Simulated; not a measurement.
# Ga6La2Pd4, PBE: a self-consistent calculation at fixed positions

Program: an electronic-structure code (development build), plane waves with its own PAW datasets. The cell is a slab in vacuum. It was generated, and needn't be a real material.

## Input

Lengths are in Å, energies in eV and positions fractional. Keys for the starting density, mixing and convergence are left out.

```yaml
crystal:
  lattice:
    - [5.446021, 0.0, 0.0]
    - [-2.74722, -4.699746, 0.0]
    - [0.0, 0.0, 18.7475]
  atoms:
    - { symbol: Ga, position: [0.997965, 0.45391, 0.04859] }
    - { symbol: Ga, position: [0.937344, 0.419791, 0.277897] }
    - { symbol: Ga, position: [0.523906, 0.517056, 0.051913] }
    - { symbol: Ga, position: [0.454591, 0.432523, 0.284706] }
    - { symbol: Ga, position: [0.529073, 0.037974, 0.054842] }
    - { symbol: Ga, position: [0.441549, 0.946428, 0.289687] }
    - { symbol: La, position: [0.944396, 0.964902, 0.173731] }
    - { symbol: La, position: [0.003033, 0.972407, 0.398414] }
    - { symbol: Pd, position: [0.669011, 0.305981, 0.165517] }
    - { symbol: Pd, position: [0.578443, 0.245071, 0.397036] }
    - { symbol: Pd, position: [0.35445, 0.652623, 0.169477] }
    - { symbol: Pd, position: [0.283836, 0.631209, 0.393796] }
kpoints:
  mp_grid: { grid: [4, 4, 1], shift: [0.0, 0.0, 0.0] }
magnetization:
  spin_polarized: false
scf:
  occupations: { method: fermi_dirac }
  lower_state_search: "off"
hamiltonian:
  pseudopotentials: { kind: paw }
  xc: pbe
basis:
  ecutwfc: 420
```

## Result

- Free energy: -63093.4166 eV per cell, -5257.7847 eV per atom (its zero depends on the PAW datasets)
- Energy extrapolated to zero smearing: -63093.2779 eV per cell
- Valence electrons: 172
- k-points at the start of the run: 10
- Spin: not polarised

Electrons near each atom are the smooth valence density's integral over a sphere (radii in Å: Ga 1.40, La 1.40, Pd 1.40). The spheres may overlap, only waves up to 11 Å⁻¹ are summed, and the values aren't ionic charges.

| Atom | Electrons |
|---|---|
| Ga 1 | 11.97 |
| Ga 2 | 12.20 |
| Ga 3 | 11.96 |
| Ga 4 | 12.20 |
| Ga 5 | 12.10 |
| Ga 6 | 12.32 |
| La 7 | 8.28 |
| La 8 | 8.26 |
| Pd 9 | 17.49 |
| Pd 10 | 17.36 |
| Pd 11 | 17.38 |
| Pd 12 | 17.32 |

Long-wave Fourier components of the smooth valence density, as its integral over the cell times exp(-iG·r), in electrons:

| h k l | d, Å | Re | Im |
|---|---|---|---|
| 0 0 1 | 18.747 | 14.2 | -118 |
| 0 0 2 | 9.374 | -15.8 | -1.99 |
| 0 0 3 | 6.249 | 15.7 | -37.0 |
| 1 -1 0 | 4.723 | -38.2 | 3.09 |
| 1 0 0 | 4.702 | -40.7 | -3.14 |
| 0 1 0 | 4.700 | -29.9 | -13.8 |
| 0 0 4 | 4.687 | -18.6 | -5.06 |
| 1 -1 1 | 4.580 | -1.75 | 31.3 |
| 1 -1 -1 | 4.580 | -6.56 | -20.6 |
| 1 0 1 | 4.560 | -7.63 | 40.4 |
| 1 0 -1 | 4.560 | -1.05 | -15.8 |
| 0 1 1 | 4.559 | -19.3 | 18.6 |
| 0 1 -1 | 4.559 | -1.21 | -21.4 |
| 1 -1 2 | 4.218 | 8.46 | -1.79 |

This state isn't known to be the ground state.
